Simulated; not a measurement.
# BaSm2CoO5, PBE: a self-consistent calculation at fixed positions

Program: an electronic-structure code (development build), plane waves with its own PAW datasets. The cell matches entry 2002440 of the Crystallography Open Database, at 1.005 times its volume per atom.

## Input

Lengths are in Å, energies in eV and positions fractional. Keys for the starting density, mixing and convergence are left out.

```yaml
crystal:
  lattice:
    - [0.0, 5.913016, 0.0]
    - [3.794427, 0.0, 0.0]
    - [1.897214, 2.956508, -5.861428]
  atoms:
    - { symbol: Ba, position: [0.0, 0.0, 0.0] }
    - { symbol: Sm, position: [0.7033, 0.2033, 0.5934] }
    - { symbol: Sm, position: [0.2967, 0.7967, 0.4066] }
    - { symbol: Co, position: [0.5, 0.5, 0.0] }
    - { symbol: O, position: [0.5, 0.0, 0.0] }
    - { symbol: O, position: [0.11, 0.353, 0.294] }
    - { symbol: O, position: [0.596, 0.353, 0.294] }
    - { symbol: O, position: [0.89, 0.647, 0.706] }
    - { symbol: O, position: [0.404, 0.647, 0.706] }
kpoints:
  mp_grid: { grid: [4, 5, 3], shift: [0.5, 0.0, 0.5] }
magnetization:
  spin_polarized: false
scf:
  occupations: { method: fermi_dirac }
  lower_state_search: "off"
hamiltonian:
  pseudopotentials: { kind: paw }
  xc: pbe
basis:
  ecutwfc: 420
```

## Result

- Free energy: -30403.2386 eV per cell, -3378.1376 eV per atom (its zero depends on the PAW datasets)
- Energy extrapolated to zero smearing: -30402.4645 eV per cell
- Valence electrons: 89
- k-points at the start of the run: 30
- Spin: not polarised

Electrons near each atom are the smooth valence density's integral over a sphere (radii in Å: Ba 1.40, Sm 1.40, Co 1.39, O 0.95). The spheres may overlap, only waves up to 11 Å⁻¹ are summed, and the values aren't ionic charges.

| Atom | Electrons |
|---|---|
| Ba 1 | 7.35 |
| Sm 2 | 13.80 |
| Sm 3 | 13.80 |
| Co 4 | 16.92 |
| O 5 | 5.73 |
| O 6 | 5.62 |
| O 7 | 5.62 |
| O 8 | 5.62 |
| O 9 | 5.62 |

Long-wave Fourier components of the smooth valence density, as its integral over the cell times exp(-iG·r), in electrons:

| h k l | d, Å | Re | Im |
|---|---|---|---|
| 0 0 1 | 5.861 | 0.23 | 0.00 |
| 1 0 0 | 5.279 | -21.9 | 0.00 |
| 1 0 1 | 5.279 | -21.9 | 0.00 |
| 0 1 1 | 3.610 | -10.2 | 0.00 |
| 0 1 0 | 3.610 | -10.2 | 0.00 |
| 1 0 -1 | 3.260 | 1.46 | 0.00 |
| 1 0 2 | 3.260 | 1.46 | 0.00 |
| 1 1 1 | 3.193 | -5.65 | 0.00 |
| 1 -1 0 | 3.193 | -5.65 | 0.00 |
| 2 0 1 | 2.957 | 19.4 | 0.00 |
| 0 0 2 | 2.931 | 11.5 | 0.00 |
| 1 1 0 | 2.804 | 24.1 | 0.00 |
| 1 -1 1 | 2.804 | 24.1 | 0.00 |
| 1 -1 -1 | 2.804 | 24.1 | 0.00 |

This state isn't known to be the ground state.
